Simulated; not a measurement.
# Se4La2Zn, r2SCAN: a self-consistent calculation at fixed positions

Program: an electronic-structure code (development build), plane waves with its own PAW datasets. The cell is a known structure type with other elements put in, at an estimated volume. It was generated, and needn't be a real material.

## Input

Lengths are in Å, energies in eV and positions fractional. Keys for the starting density, mixing and convergence are left out.

```yaml
crystal:
  lattice:
    - [0.0, 5.922673, 0.0]
    - [5.922673, 0.0, 0.0]
    - [2.961337, 2.961337, -5.921636]
  atoms:
    - { symbol: Se, position: [0.35, 0.39, 0.74] }
    - { symbol: Se, position: [0.61, 0.09, 0.26] }
    - { symbol: Se, position: [0.91, 0.87, 0.74] }
    - { symbol: Se, position: [0.13, 0.65, 0.26] }
    - { symbol: La, position: [0.75, 0.25, 0.5] }
    - { symbol: Zn, position: [0.0, 0.0, 0.0] }
    - { symbol: La, position: [0.5, 0.5, 0.0] }
kpoints:
  mp_grid: { grid: [4, 4, 3], shift: [0.5, 0.5, 0.5] }
magnetization:
  spin_polarized: false
scf:
  occupations: { method: fermi_dirac }
  lower_state_search: "off"
hamiltonian:
  pseudopotentials: { kind: paw }
  xc: r2scan
basis:
  ecutwfc: 500
```

## Result

- Free energy: -37776.4988 eV per cell, -5396.6427 eV per atom (its zero depends on the PAW datasets)
- Energy extrapolated to zero smearing: -37776.4988 eV per cell
- Valence electrons: 98
- k-points at the start of the run: 24
- Spin: not polarised

Electrons near each atom are the smooth valence density's integral over a sphere (radii in Å: Se 1.40, La 1.40, Zn 1.40). The spheres may overlap, only waves up to 11 Å⁻¹ are summed, and the values aren't ionic charges.

| Atom | Electrons |
|---|---|
| Se 1 | 15.29 |
| Se 2 | 15.29 |
| Se 3 | 15.29 |
| Se 4 | 15.29 |
| La 5 | 8.47 |
| Zn 6 | 11.16 |
| La 7 | 8.46 |

Long-wave Fourier components of the smooth valence density, as its integral over the cell times exp(-iG·r), in electrons:

| h k l | d, Å | Re | Im |
|---|---|---|---|
| 0 0 1 | 5.922 | 7.05 | 0.00 |
| 0 1 1 | 5.297 | 5.26 | 2.38 |
| 1 0 1 | 5.297 | 5.26 | -2.38 |
| 0 1 0 | 5.297 | 5.26 | -2.38 |
| 1 0 0 | 5.297 | 5.26 | 2.38 |
| 1 1 1 | 4.188 | 8.97 | 0.00 |
| 1 -1 0 | 4.188 | 8.97 | 0.00 |
| 1 1 0 | 3.419 | 18.8 | 46.7 |
| 1 -1 1 | 3.419 | 18.8 | 46.7 |
| 1 -1 -1 | 3.419 | 18.8 | -46.7 |
| 1 1 2 | 3.419 | 18.8 | -46.7 |
| 0 1 2 | 3.285 | 1.86 | -8.29 |
| 0 1 -1 | 3.285 | 1.86 | 8.29 |
| 1 0 2 | 3.285 | 1.86 | 8.29 |

This state isn't known to be the ground state.
